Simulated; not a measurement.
# NaBeH3Cu2Ni2Sb4, r2SCAN: a self-consistent calculation at fixed positions

Program: an electronic-structure code (development build), plane waves with its own PAW datasets. The cell is a stack of two films. It was generated, and needn't be a real material.

## Input

Lengths are in Å, energies in eV and positions fractional. Keys for the starting density, mixing and convergence are left out.

```yaml
crystal:
  lattice:
    - [3.663269, 0.001995, -0.016896]
    - [-0.00266, -4.91508, -0.004161]
    - [-0.050743, 0.009371, 10.997448]
  atoms:
    - { symbol: Na, position: [0.768542, 0.859277, 0.047586] }
    - { symbol: Be, position: [0.255381, 0.345818, 0.040492] }
    - { symbol: H, position: [0.755559, 0.310537, 0.056108] }
    - { symbol: H, position: [0.225133, 0.067099, 0.141714] }
    - { symbol: H, position: [0.240912, 0.567982, 0.126367] }
    - { symbol: Cu, position: [0.940483, 0.626358, 0.412353] }
    - { symbol: Cu, position: [0.473452, 0.603114, 0.787649] }
    - { symbol: Ni, position: [0.972592, 0.076466, 0.401463] }
    - { symbol: Ni, position: [0.434478, 0.067911, 0.780125] }
    - { symbol: Sb, position: [0.442249, 0.880689, 0.285845] }
    - { symbol: Sb, position: [0.924489, 0.872086, 0.65098] }
    - { symbol: Sb, position: [0.461363, 0.32043, 0.532023] }
    - { symbol: Sb, position: [0.927609, 0.326015, 0.912104] }
kpoints:
  mp_grid: { grid: [5, 4, 2], shift: [0.5, 0.5, 0.5] }
magnetization:
  spin_polarized: false
scf:
  occupations: { method: fermi_dirac, width: 0.0206 }
  lower_state_search: "off"
hamiltonian:
  pseudopotentials: { kind: paw }
  xc: r2scan
basis:
  ecutwfc: 500
```

## Result

- Free energy: -52573.5929 eV per cell, -4044.1225 eV per atom (its zero depends on the PAW datasets)
- Energy extrapolated to zero smearing: -52573.5897 eV per cell
- Valence electrons: 148
- k-points at the start of the run: 20
- Spin: not polarised

Electrons near each atom are the smooth valence density's integral over a sphere (radii in Å: Na 1.40, Be 1.31, H 0.66, Cu 1.40, Ni 1.38, Sb 1.40). The spheres may overlap, only waves up to 11 Å⁻¹ are summed, and the values aren't ionic charges.

| Atom | Electrons |
|---|---|
| Na 1 | 8.39 |
| Be 2 | 2.83 |
| H 3 | 0.71 |
| H 4 | 0.65 |
| H 5 | 0.69 |
| Cu 6 | 18.74 |
| Cu 7 | 18.68 |
| Ni 8 | 18.00 |
| Ni 9 | 17.83 |
| Sb 10 | 13.29 |
| Sb 11 | 13.17 |
| Sb 12 | 13.14 |
| Sb 13 | 13.69 |

Long-wave Fourier components of the smooth valence density, as its integral over the cell times exp(-iG·r), in electrons:

| h k l | d, Å | Re | Im |
|---|---|---|---|
| 0 0 1 | 10.997 | -23.6 | 18.6 |
| 0 0 2 | 5.498 | -7.45 | 37.5 |
| 0 1 0 | 4.915 | 13.7 | 7.83 |
| 0 1 -1 | 4.490 | -12.6 | 3.27 |
| 0 1 1 | 4.484 | 3.67 | -11.6 |
| 0 1 -2 | 3.668 | -19.5 | -11.6 |
| 0 0 3 | 3.666 | -1.69 | -35.1 |
| 1 0 0 | 3.663 | 0.03 | 8.18 |
| 0 1 2 | 3.661 | -9.16 | -23.9 |
| 1 0 -1 | 3.485 | -19.8 | 26.4 |
| 1 0 1 | 3.466 | -10.5 | -24.1 |
| 1 0 -2 | 3.062 | 37.2 | 4.73 |
| 1 0 2 | 3.036 | 36.0 | 29.9 |
| 0 1 -3 | 2.941 | 3.66 | 20.9 |

This state isn't known to be the ground state.
